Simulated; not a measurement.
# La2PdS4, PBE with spin-orbit coupling: a self-consistent calculation at fixed positions

Program: an electronic-structure code (development build), plane waves with its own PAW datasets. The cell is a known structure type with other elements put in, then strained and with its atoms displaced. It was generated, and needn't be a real material.

## Input

Lengths are in Å, energies in eV and positions fractional. Keys for the starting density, mixing and convergence are left out.

```yaml
crystal:
  lattice:
    - [0.005564, 4.671675, 0.007412]
    - [4.652753, 0.005564, 0.00378]
    - [2.323276, 2.327085, -7.240823]
  atoms:
    - { symbol: La, position: [0.368844, 0.356247, 0.309592] }
    - { symbol: La, position: [0.643673, 0.672334, 0.696081] }
    - { symbol: Pd, position: [0.025021, 0.011663, 0.02648], spin: 1, spin_axis: [0.29214, 0.29262, -0.91051] }
    - { symbol: S, position: [0.474699, 0.980595, 0.00522] }
    - { symbol: S, position: [0.995087, 0.529805, 0.007534] }
    - { symbol: S, position: [0.751255, 0.272195, 0.503297] }
    - { symbol: S, position: [0.240664, 0.724888, 0.496955] }
kpoints:
  mp_grid: { grid: [4, 4, 3], shift: [0.5, 0.0, 0.5] }
magnetization:
  noncollinear: true
  spin_orbit: true
scf:
  occupations: { method: fermi_dirac }
hamiltonian:
  pseudopotentials: { kind: paw_fr }
  xc: pbe
basis:
  ecutwfc: 420
```

## Result

- Free energy: -23103.7922 eV per cell, -3300.5417 eV per atom (its zero depends on the PAW datasets)
- Energy extrapolated to zero smearing: -23103.7553 eV per cell
- Valence electrons: 64
- k-points at the start of the run: 48
- Spin: spinor wavefunctions, with every site's spin moment under 0.01 μB

Electrons near each atom are the smooth valence density's integral over a sphere (radii in Å: La 1.40, Pd 1.40, S 1.32). The spheres may overlap, only waves up to 11 Å⁻¹ are summed, and the values aren't ionic charges.

| Atom | Electrons |
|---|---|
| La 1 | 8.31 |
| La 2 | 8.25 |
| Pd 3 | 17.60 |
| S 4 | 5.62 |
| S 5 | 5.45 |
| S 6 | 5.56 |
| S 7 | 5.56 |

Long-wave Fourier components of the smooth valence density, as its integral over the cell times exp(-iG·r), in electrons:

| h k l | d, Å | Re | Im |
|---|---|---|---|
| 0 0 1 | 7.246 | 9.92 | -3.05 |
| 1 0 0 | 4.450 | 6.07 | -2.48 |
| 1 0 1 | 4.442 | 6.95 | -4.86 |
| 0 1 0 | 4.432 | 6.06 | 0.86 |
| 0 1 1 | 4.428 | 7.83 | -1.21 |
| 0 0 2 | 3.623 | 18.3 | -4.54 |
| 1 0 -1 | 3.364 | 21.5 | -0.46 |
| 0 1 -1 | 3.354 | 22.6 | 1.42 |
| 1 0 2 | 3.353 | 20.9 | -7.11 |
| 0 1 2 | 3.349 | 19.5 | -5.05 |
| 1 1 1 | 3.301 | 8.45 | -6.63 |
| 1 -1 0 | 3.293 | 9.27 | -1.48 |
| 1 1 0 | 3.007 | 9.27 | -2.54 |
| 1 1 2 | 3.000 | 6.64 | -5.45 |

This state isn't known to be the ground state.
